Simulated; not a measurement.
# Cr2H2B, HSE06: a self-consistent calculation at fixed positions

Program: an electronic-structure code (development build), plane waves with its own PAW datasets. The cell is a crystal's, with a point defect. It was generated, and needn't be a real material.

## Input

Lengths are in Å, energies in eV and positions fractional. Keys for the starting density, mixing and convergence are left out.

```yaml
crystal:
  lattice:
    - [-4.228293, 2.050187, 2.116532]
    - [2.113218, -0.01781, 2.132484]
    - [2.125305, 2.102401, -0.029897]
  atoms:
    - { symbol: Cr, position: [0.992257, 0.993878, 0.039731] }
    - { symbol: Cr, position: [0.52021, 0.518792, 0.470758] }
    - { symbol: H, position: [0.245736, 0.698025, 0.767917] }
    - { symbol: H, position: [0.757952, 0.232403, 0.214013] }
    - { symbol: B, position: [0.917894, 0.586622, 0.631083] }
kpoints:
  mp_grid: { grid: [2, 4, 4], shift: [0, 0, 0] }
magnetization:
  spin_polarized: false
scf:
  occupations: { method: gaussian, width: 0.0165 }
hamiltonian:
  pseudopotentials: { kind: paw }
  xc: hse06
basis:
  ecutwfc: 420
```

## Result

The hybrid ran on the mesh above. Its free energy and density were then corrected to a 4×7×7 mesh, by adding the change that a PBE run showed between the two meshes.

- Free energy: -6933.3553 eV per cell, -1386.6711 eV per atom (its zero depends on the PAW datasets)
- Valence electrons: 33
- k-points at the start of the run: 20
- Spin: not polarised

Electrons near each atom are the smooth valence density's integral over a sphere (radii in Å: Cr 1.40, H 0.66, B 1.15). The spheres may overlap, only waves up to 11 Å⁻¹ are summed, and the values aren't ionic charges.

| Atom | Electrons |
|---|---|
| Cr 1 | 14.76 |
| Cr 2 | 13.47 |
| H 3 | 0.62 |
| H 4 | 0.61 |
| B 5 | 4.44 |

Long-wave Fourier components of the smooth valence density, as its integral over the cell times exp(-iG·r), in electrons:

| h k l | d, Å | Re | Im |
|---|---|---|---|
| 1 0 0 | 4.836 | 2.16 | 3.24 |
| 0 1 0 | 2.582 | -0.98 | 1.91 |
| 0 0 1 | 2.555 | -0.65 | -2.73 |
| 1 -1 -1 | 2.550 | -0.44 | 4.96 |
| 1 0 -1 | 2.472 | 14.2 | -1.01 |
| 1 -1 0 | 2.453 | 14.6 | -0.61 |
| 0 1 1 | 2.426 | 15.0 | -2.47 |
| 2 0 0 | 2.418 | 15.2 | -0.31 |
| 1 1 0 | 2.135 | 13.9 | -0.90 |
| 2 -1 -1 | 2.117 | 13.5 | 0.26 |
| 1 0 1 | 2.093 | 13.7 | -0.78 |
| 2 0 -1 | 1.963 | 0.21 | 4.48 |
| 2 -1 0 | 1.932 | 0.12 | 0.80 |
| 1 1 1 | 1.919 | 0.43 | -0.93 |

This state isn't known to be the ground state.
